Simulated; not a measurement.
# Cd2Na2Ca, PBE: a self-consistent calculation at fixed positions

Program: an electronic-structure code (development build), plane waves with its own PAW datasets. The cell is a known structure type with other elements put in, at an estimated volume. It was generated, and needn't be a real material.

## Input

Lengths are in Å, energies in eV and positions fractional. Keys for the starting density, mixing and convergence are left out.

```yaml
crystal:
  lattice:
    - [2.231065, 3.864315, 0.0]
    - [-2.231065, 3.864315, 0.0]
    - [0.0, 0.0, 7.291632]
  atoms:
    - { symbol: Cd, position: [0.3333, 0.3334, 0.6297] }
    - { symbol: Cd, position: [0.6667, 0.6666, 0.3703] }
    - { symbol: Na, position: [0.3333, 0.3334, 0.2387] }
    - { symbol: Na, position: [0.6667, 0.6666, 0.7613] }
    - { symbol: Ca, position: [0.0, 0.0, 0.0] }
kpoints:
  mp_grid: { grid: [5, 5, 3], shift: [0.0, 0.0, 0.0] }
magnetization:
  spin_polarized: false
scf:
  occupations: { method: fermi_dirac }
  lower_state_search: "off"
hamiltonian:
  pseudopotentials: { kind: paw }
  xc: pbe
basis:
  ecutwfc: 420
```

## Result

- Free energy: -21297.0704 eV per cell, -4259.4141 eV per atom (its zero depends on the PAW datasets)
- Energy extrapolated to zero smearing: -21297.0487 eV per cell
- Valence electrons: 68
- k-points at the start of the run: 24
- Spin: not polarised

Electrons near each atom are the smooth valence density's integral over a sphere (radii in Å: Cd 1.40, Na 1.40, Ca 1.40). The spheres may overlap, only waves up to 11 Å⁻¹ are summed, and the values aren't ionic charges.

| Atom | Electrons |
|---|---|
| Cd 1 | 18.76 |
| Cd 2 | 18.76 |
| Na 3 | 8.53 |
| Na 4 | 8.53 |
| Ca 5 | 8.39 |

Long-wave Fourier components of the smooth valence density, as its integral over the cell times exp(-iG·r), in electrons:

| h k l | d, Å | Re | Im |
|---|---|---|---|
| 0 0 1 | 7.292 | -15.5 | 0.00 |
| 0 1 0 | 3.864 | -16.2 | 0.00 |
| 1 0 0 | 3.864 | -16.1 | 0.00 |
| 1 1 0 | 3.864 | -16.1 | 0.00 |
| 0 0 2 | 3.646 | -9.46 | 0.00 |
| 0 1 1 | 3.414 | 21.9 | 0.00 |
| 0 1 -1 | 3.414 | 9.14 | 0.00 |
| 1 0 1 | 3.414 | 21.9 | 0.00 |
| 1 0 -1 | 3.414 | 9.13 | 0.00 |
| 1 1 1 | 3.414 | 9.13 | 0.00 |
| 1 1 -1 | 3.414 | 21.9 | 0.00 |
| 0 1 2 | 2.652 | -10.6 | 0.00 |
| 0 1 -2 | 2.652 | 34.6 | 0.00 |
| 1 0 2 | 2.652 | -10.6 | 0.00 |

This state isn't known to be the ground state.
